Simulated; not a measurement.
# Zn2Br4, r2SCAN: a self-consistent calculation at fixed positions

Program: an electronic-structure code (development build), plane waves with its own PAW datasets. The cell is strained, with displaced atoms. It was generated, and needn't be a real material.

## Input

Lengths are in Å, energies in eV and positions fractional. Keys for the starting density, mixing and convergence are left out.

```yaml
crystal:
  lattice:
    - [5.773083, 3.391103, -0.035958]
    - [-1.951931, 3.438856, 0.075807]
    - [-0.075218, -2.19658, 5.96389]
  atoms:
    - { symbol: Zn, position: [0.993345, 0.018952, 0.023315] }
    - { symbol: Zn, position: [0.472975, 0.564397, 0.003883] }
    - { symbol: Br, position: [0.133102, 0.390739, 0.767099] }
    - { symbol: Br, position: [0.611334, 0.854592, 0.774571] }
    - { symbol: Br, position: [0.403647, 0.145011, 0.269374] }
    - { symbol: Br, position: [0.868098, 0.662044, 0.2405] }
kpoints:
  mp_grid: { grid: [3, 5, 3], shift: [0.5, 0.5, 0.5] }
magnetization:
  spin_polarized: false
scf:
  occupations: { method: methfessel_paxton, width: 0.1763 }
  lower_state_search: "off"
hamiltonian:
  pseudopotentials: { kind: paw }
  xc: r2scan
basis:
  ecutwfc: 500
```

## Result

- Free energy: -17828.1578 eV per cell, -2971.3596 eV per atom (its zero depends on the PAW datasets)
- Energy extrapolated to zero smearing: -17828.1578 eV per cell
- Valence electrons: 52
- k-points at the start of the run: 23
- Spin: not polarised

Electrons near each atom are the smooth valence density's integral over a sphere (radii in Å: Zn 1.40, Br 1.40). The spheres may overlap, only waves up to 11 Å⁻¹ are summed, and the values aren't ionic charges.

| Atom | Electrons |
|---|---|
| Zn 1 | 10.85 |
| Zn 2 | 11.09 |
| Br 3 | 6.10 |
| Br 4 | 6.13 |
| Br 5 | 6.09 |
| Br 6 | 6.11 |

Long-wave Fourier components of the smooth valence density, as its integral over the cell times exp(-iG·r), in electrons:

| h k l | d, Å | Re | Im |
|---|---|---|---|
| 1 0 0 | 6.568 | -1.31 | -0.97 |
| 0 0 1 | 5.992 | 22.2 | -1.85 |
| 1 0 -1 | 4.928 | -0.88 | 0.38 |
| 1 0 1 | 4.053 | 1.56 | -1.59 |
| 0 1 0 | 3.797 | 0.39 | 3.50 |
| 0 1 -1 | 3.709 | 0.62 | 5.48 |
| 1 1 -1 | 3.348 | 14.8 | -1.30 |
| 1 -1 0 | 3.346 | 16.8 | 6.32 |
| 2 0 0 | 3.284 | 18.0 | 3.48 |
| 1 1 0 | 3.232 | 4.29 | -1.30 |
| 2 0 -1 | 3.148 | 4.11 | 4.69 |
| 1 -1 1 | 3.124 | 3.78 | 4.96 |
| 0 0 2 | 2.996 | 5.38 | -1.01 |
| 1 0 -2 | 2.950 | -0.24 | 1.77 |

This state isn't known to be the ground state.
